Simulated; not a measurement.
# Nd2As2, PBE: a self-consistent calculation at fixed positions

Program: an electronic-structure code (development build), plane waves with its own PAW datasets. The cell is strained, with displaced atoms. It was generated, and needn't be a real material.

## Input

Lengths are in Å, energies in eV and positions fractional. Keys for the starting density, mixing and convergence are left out.

```yaml
crystal:
  lattice:
    - [-3.037749, 0.045848, 3.07283]
    - [3.014777, -0.001746, 3.049857]
    - [-0.047594, 6.192992, 0.044101]
  atoms:
    - { symbol: Nd, position: [0.992929, 0.00295, 0.996269] }
    - { symbol: Nd, position: [0.501082, 0.483855, 0.498339] }
    - { symbol: As, position: [0.997417, 0.012239, 0.492628] }
    - { symbol: As, position: [0.499891, 0.495533, 0.001345] }
kpoints:
  mp_grid: { grid: [4, 4, 3], shift: [0.0, 0.0, 0.0] }
magnetization:
  spin_polarized: false
scf:
  occupations: { method: fermi_dirac }
  lower_state_search: "off"
hamiltonian:
  pseudopotentials: { kind: paw }
  xc: pbe
basis:
  ecutwfc: 420
```

## Result

- Free energy: -24376.6950 eV per cell, -6094.1737 eV per atom (its zero depends on the PAW datasets)
- Energy extrapolated to zero smearing: -24376.0456 eV per cell
- Valence electrons: 58
- k-points at the start of the run: 26
- Spin: not polarised

Electrons near each atom are the smooth valence density's integral over a sphere (radii in Å: Nd 1.40, As 1.40). The spheres may overlap, only waves up to 11 Å⁻¹ are summed, and the values aren't ionic charges.

| Atom | Electrons |
|---|---|
| Nd 1 | 11.44 |
| Nd 2 | 11.45 |
| As 3 | 14.11 |
| As 4 | 14.11 |

Long-wave Fourier components of the smooth valence density, as its integral over the cell times exp(-iG·r), in electrons:

| h k l | d, Å | Re | Im |
|---|---|---|---|
| 0 0 1 | 6.192 | 0.01 | -0.60 |
| 1 0 0 | 4.320 | -0.01 | 0.67 |
| 0 1 0 | 4.288 | 0.01 | -2.41 |
| 1 0 1 | 3.579 | -6.67 | -0.05 |
| 0 1 -1 | 3.527 | -6.66 | 1.36 |
| 0 1 1 | 3.524 | -6.76 | 1.04 |
| 1 0 -1 | 3.508 | -6.72 | 0.26 |
| 0 0 2 | 3.096 | 34.1 | 1.24 |
| 1 1 0 | 3.061 | 33.7 | 0.47 |
| 1 -1 0 | 3.026 | 33.3 | 0.38 |
| 1 1 1 | 2.760 | 0.02 | 0.01 |
| 1 -1 1 | 2.735 | 0.09 | -0.60 |
| 1 1 -1 | 2.729 | 0.07 | 0.89 |
| 1 -1 -1 | 2.702 | 0.04 | 0.27 |

This state isn't known to be the ground state.
